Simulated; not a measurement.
# K2AgBr6, PBE: a self-consistent calculation at fixed positions

Program: an electronic-structure code (development build), plane waves with its own PAW datasets. The cell is disordered. It was generated, and needn't be a real material.

## Input

Lengths are in Å, energies in eV and positions fractional. Keys for the starting density, mixing and convergence are left out.

```yaml
crystal:
  lattice:
    - [7.075732, 0.09553, 1.176117]
    - [-0.716227, 6.79441, -0.077002]
    - [-0.593419, -0.109947, 6.28366]
  atoms:
    - { symbol: K, position: [0.282504, 0.988806, 0.838277] }
    - { symbol: K, position: [0.785255, 0.814459, 0.636855] }
    - { symbol: Ag, position: [0.090071, 0.469147, 0.843903] }
    - { symbol: Br, position: [0.188762, 0.692731, 0.342418] }
    - { symbol: Br, position: [0.422563, 0.405743, 0.136745] }
    - { symbol: Br, position: [0.584593, 0.344739, 0.579201] }
    - { symbol: Br, position: [0.490288, 0.010965, 0.30936] }
    - { symbol: Br, position: [0.107781, 0.22972, 0.420358] }
    - { symbol: Br, position: [0.856411, 0.117763, 0.082794] }
kpoints:
  mp_grid: { grid: [3, 3, 3], shift: [0.0, 0.0, 0.5] }
magnetization:
  spin_polarized: false
scf:
  occupations: { method: fermi_dirac }
  lower_state_search: "off"
hamiltonian:
  pseudopotentials: { kind: paw }
  xc: pbe
basis:
  ecutwfc: 420
```

## Result

- Free energy: -27368.0301 eV per cell, -3040.8922 eV per atom (its zero depends on the PAW datasets)
- Energy extrapolated to zero smearing: -27367.8952 eV per cell
- Valence electrons: 79
- k-points at the start of the run: 14
- Spin: not polarised

Electrons near each atom are the smooth valence density's integral over a sphere (radii in Å: K 1.40, Ag 1.40, Br 1.40). The spheres may overlap, only waves up to 11 Å⁻¹ are summed, and the values aren't ionic charges.

| Atom | Electrons |
|---|---|
| K 1 | 7.80 |
| K 2 | 7.79 |
| Ag 3 | 17.72 |
| Br 4 | 5.92 |
| Br 5 | 5.92 |
| Br 6 | 5.95 |
| Br 7 | 5.92 |
| Br 8 | 5.93 |
| Br 9 | 5.97 |

Long-wave Fourier components of the smooth valence density, as its integral over the cell times exp(-iG·r), in electrons:

| h k l | d, Å | Re | Im |
|---|---|---|---|
| 1 0 0 | 7.126 | 9.03 | -14.1 |
| 0 1 0 | 6.803 | -5.67 | -8.91 |
| 0 0 1 | 6.296 | 1.89 | 8.81 |
| 1 -1 0 | 5.161 | -8.15 | 8.00 |
| 1 0 1 | 4.888 | 7.77 | 4.53 |
| 1 1 0 | 4.711 | -13.1 | 9.37 |
| 0 1 -1 | 4.650 | -2.40 | 3.88 |
| 0 1 1 | 4.593 | -8.05 | -13.3 |
| 1 0 -1 | 4.565 | 5.36 | -19.2 |
| 1 -1 1 | 4.112 | -7.00 | 4.15 |
| 1 -1 -1 | 3.880 | -7.50 | 9.27 |
| 1 1 1 | 3.841 | -0.80 | -14.5 |
| 1 1 -1 | 3.707 | -2.25 | 15.2 |
| 2 0 0 | 3.563 | 0.29 | -10.2 |

This state isn't known to be the ground state.
